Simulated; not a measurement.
# CsCoCl3, r2SCAN50: a self-consistent calculation at fixed positions

Program: an electronic-structure code (development build), plane waves with its own PAW datasets. The cell is a known structure type with other elements put in, at an estimated volume. It was generated, and needn't be a real material.

## Input

Lengths are in Å, energies in eV and positions fractional. Keys for the starting density, mixing and convergence are left out.

```yaml
crystal:
  lattice:
    - [5.092454, 0.0, 0.0]
    - [0.0, 5.092454, 0.0]
    - [0.0, 0.0, 5.092454]
  atoms:
    - { symbol: Cs, position: [0.0, 0.0, 0.0] }
    - { symbol: Co, position: [0.5, 0.5, 0.5], spin: 3.0 }
    - { symbol: Cl, position: [0.0, 0.5, 0.5] }
    - { symbol: Cl, position: [0.5, 0.0, 0.5] }
    - { symbol: Cl, position: [0.5, 0.5, 0.0] }
kpoints:
  mp_grid: { grid: [2, 2, 2], shift: [0, 0, 0] }
magnetization:
  spin_polarized: true
scf:
  occupations: { method: fermi_dirac }
hamiltonian:
  pseudopotentials: { kind: paw }
  xc: r2scan50
basis:
  ecutwfc: 500
```

## Result

The hybrid ran on the mesh above. Its free energy and density were then corrected to a 4×4×4 mesh, by adding the change that an r2SCAN run showed between the two meshes.

- Free energy: -14073.1415 eV per cell, -2814.6283 eV per atom (its zero depends on the PAW datasets)
- Valence electrons: 47
- Spin: collinear
- Total spin moment of the cell: about 3.0 μB

Electrons near each atom are the smooth valence density's integral over a sphere (radii in Å: Cs 1.40, Co 1.39, Cl 1.28). The spheres may overlap, only waves up to 11 Å⁻¹ are summed, and the values aren't ionic charges. The spin moments are the program's own, from other spheres that don't overlap.

| Atom | Electrons | Spin moment, μB |
|---|---|---|
| Cs 1 | 6.70 | 0.00 |
| Co 2 | 15.67 | 2.85 |
| Cl 3 | 6.28 | 0.03 |
| Cl 4 | 6.28 | 0.03 |
| Cl 5 | 6.28 | 0.03 |

Long-wave Fourier components of the smooth valence density, as the integral over the cell of the density times exp(-iG·r), in electrons:

| h k l | d, Å | Re | Im |
|---|---|---|---|
| 0 0 1 | 5.093 | -14.4 | 0.00 |
| 0 1 0 | 5.093 | -14.4 | 0.00 |
| 1 0 0 | 5.093 | -14.4 | 0.00 |
| 0 1 1 | 3.601 | 13.0 | 0.00 |
| 0 1 -1 | 3.601 | 12.9 | 0.00 |
| 1 0 1 | 3.601 | 13.0 | 0.00 |
| 1 0 -1 | 3.601 | 12.9 | 0.00 |
| 1 1 0 | 3.601 | 13.0 | 0.00 |
| 1 -1 0 | 3.601 | 12.9 | 0.00 |
| 1 1 1 | 2.940 | 0.91 | 0.00 |
| 1 1 -1 | 2.940 | 0.93 | 0.00 |
| 1 -1 1 | 2.940 | 0.93 | 0.00 |
| 1 -1 -1 | 2.940 | 0.93 | 0.00 |
| 0 0 2 | 2.546 | 21.3 | 0.00 |

This state isn't known to be the ground state. The atoms' spin moments are those before the correction to the finer mesh.
